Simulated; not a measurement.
# Ni2NaH6N6, PBE: a self-consistent calculation at fixed positions

Program: an electronic-structure code (development build), plane waves with its own PAW datasets. The cell is disordered. It was generated, and needn't be a real material.

## Input

Lengths are in Å, energies in eV and positions fractional. Keys for the starting density, mixing and convergence are left out.

```yaml
crystal:
  lattice:
    - [5.946565, 0.213455, -0.152187]
    - [-0.137712, 6.356568, -0.236585]
    - [-0.606533, 0.659119, 7.668185]
  atoms:
    - { symbol: Ni, position: [0.599902, 0.48486, 0.774122] }
    - { symbol: Ni, position: [0.278078, 0.077063, 0.920768] }
    - { symbol: Na, position: [0.998015, 0.636415, 0.430291] }
    - { symbol: H, position: [0.125603, 0.060771, 0.577619] }
    - { symbol: H, position: [0.836762, 0.135777, 0.358503] }
    - { symbol: H, position: [0.053601, 0.438662, 0.851191] }
    - { symbol: H, position: [0.906572, 0.479931, 0.063085] }
    - { symbol: H, position: [0.117551, 0.718248, 0.810627] }
    - { symbol: H, position: [0.87839, 0.229807, 0.623876] }
    - { symbol: "N", position: [0.276721, 0.566019, 0.07529] }
    - { symbol: "N", position: [0.817103, 0.141135, 0.067254] }
    - { symbol: "N", position: [0.461413, 0.335561, 0.346993] }
    - { symbol: "N", position: [0.645712, 0.772607, 0.072528] }
    - { symbol: "N", position: [0.810775, 0.937848, 0.78113] }
    - { symbol: "N", position: [0.416872, 0.940304, 0.297933] }
kpoints:
  mp_grid: { grid: [3, 3, 3], shift: [0.0, 0.5, 0.0] }
magnetization:
  spin_polarized: false
scf:
  occupations: { method: fermi_dirac }
  lower_state_search: "off"
hamiltonian:
  pseudopotentials: { kind: paw }
  xc: pbe
basis:
  ecutwfc: 420
```

## Result

- Free energy: -15517.6721 eV per cell, -1034.5115 eV per atom (its zero depends on the PAW datasets)
- Energy extrapolated to zero smearing: -15517.3102 eV per cell
- Valence electrons: 81
- k-points at the start of the run: 14
- Spin: not polarised

Electrons near each atom are the smooth valence density's integral over a sphere (radii in Å: Ni 1.38, Na 1.40, H 0.66, N 1.02). The spheres may overlap, only waves up to 11 Å⁻¹ are summed, and the values aren't ionic charges.

| Atom | Electrons |
|---|---|
| Ni 1 | 16.65 |
| Ni 2 | 16.59 |
| Na 3 | 8.04 |
| H 4 | 0.43 |
| H 5 | 0.39 |
| H 6 | 0.42 |
| H 7 | 0.40 |
| H 8 | 0.41 |
| H 9 | 0.41 |
| N 10 | 4.05 |
| N 11 | 4.03 |
| N 12 | 4.03 |
| N 13 | 4.03 |
| N 14 | 4.05 |
| N 15 | 4.03 |

Long-wave Fourier components of the smooth valence density, as its integral over the cell times exp(-iG·r), in electrons:

| h k l | d, Å | Re | Im |
|---|---|---|---|
| 0 0 1 | 7.671 | 19.3 | 13.0 |
| 0 1 0 | 6.353 | -1.87 | -2.44 |
| 1 0 0 | 5.921 | -12.7 | -1.99 |
| 0 1 1 | 5.022 | 17.8 | -11.3 |
| 1 0 -1 | 4.936 | -2.63 | -1.14 |
| 0 1 -1 | 4.773 | 7.05 | -1.48 |
| 1 0 1 | 4.472 | -14.4 | -14.4 |
| 1 1 0 | 4.376 | 0.88 | -8.14 |
| 1 -1 0 | 4.288 | 11.3 | -19.9 |
| 1 -1 -1 | 3.929 | -4.46 | -17.2 |
| 1 1 -1 | 3.867 | -14.0 | -24.6 |
| 0 0 2 | 3.835 | -2.47 | 20.7 |
| 1 1 1 | 3.738 | 11.5 | -3.47 |
| 1 -1 1 | 3.581 | 21.4 | 19.2 |

This state isn't known to be the ground state.
